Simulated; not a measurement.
# I6Sn2, r2SCAN: a self-consistent calculation at fixed positions

Program: an electronic-structure code (development build), plane waves with its own PAW datasets. The cell is a known structure type with other elements put in, at an estimated volume. It was generated, and needn't be a real material.

## Input

Lengths are in Å, energies in eV and positions fractional. Keys for the starting density, mixing and convergence are left out.

```yaml
crystal:
  lattice:
    - [4.719562, 2.724841, 4.482794]
    - [-4.719562, 2.724841, 4.482794]
    - [0.0, -5.449682, 4.482794]
  atoms:
    - { symbol: I, position: [0.7967, 0.255, 0.7967] }
    - { symbol: I, position: [0.7967, 0.7967, 0.255] }
    - { symbol: I, position: [0.255, 0.7967, 0.7967] }
    - { symbol: I, position: [0.2033, 0.745, 0.2033] }
    - { symbol: I, position: [0.745, 0.2033, 0.2033] }
    - { symbol: I, position: [0.2033, 0.2033, 0.745] }
    - { symbol: Sn, position: [0.2576, 0.2576, 0.2576] }
    - { symbol: Sn, position: [0.7424, 0.7424, 0.7424] }
kpoints:
  mp_grid: { grid: [3, 3, 3], shift: [0.0, 0.0, 0.0] }
magnetization:
  spin_polarized: false
scf:
  occupations: { method: fermi_dirac }
  lower_state_search: "off"
hamiltonian:
  pseudopotentials: { kind: paw }
  xc: r2scan
basis:
  ecutwfc: 500
```

## Result

- Free energy: -57238.9872 eV per cell, -7154.8734 eV per atom (its zero depends on the PAW datasets)
- Energy extrapolated to zero smearing: -57238.8664 eV per cell
- Valence electrons: 130
- k-points at the start of the run: 6
- Spin: not polarised

Electrons near each atom are the smooth valence density's integral over a sphere (radii in Å: I 1.40, Sn 1.40). The spheres may overlap, only waves up to 11 Å⁻¹ are summed, and the values aren't ionic charges.

| Atom | Electrons |
|---|---|
| I 1 | 15.10 |
| I 2 | 15.10 |
| I 3 | 15.10 |
| I 4 | 15.10 |
| I 5 | 15.10 |
| I 6 | 15.10 |
| Sn 7 | 11.82 |
| Sn 8 | 11.82 |

Long-wave Fourier components of the smooth valence density, as its integral over the cell times exp(-iG·r), in electrons:

| h k l | d, Å | Re | Im |
|---|---|---|---|
| 0 0 1 | 6.985 | 15.3 | 0.00 |
| 0 1 0 | 6.985 | 15.3 | 0.00 |
| 1 0 0 | 6.985 | 15.3 | 0.00 |
| 1 1 0 | 5.193 | 7.67 | 0.00 |
| 0 1 1 | 5.193 | 7.67 | 0.00 |
| 1 0 1 | 5.193 | 7.67 | 0.00 |
| 0 1 -1 | 4.720 | -3.83 | 0.00 |
| 1 0 -1 | 4.720 | -3.83 | 0.00 |
| 1 -1 0 | 4.720 | -3.83 | 0.00 |
| 1 1 1 | 4.483 | 48.3 | 0.00 |
| 1 1 -1 | 3.911 | -15.3 | 0.00 |
| 1 -1 1 | 3.911 | -15.3 | 0.00 |
| 1 -1 -1 | 3.911 | -15.3 | 0.00 |
| 0 0 2 | 3.493 | -78.5 | 0.00 |

This state isn't known to be the ground state.
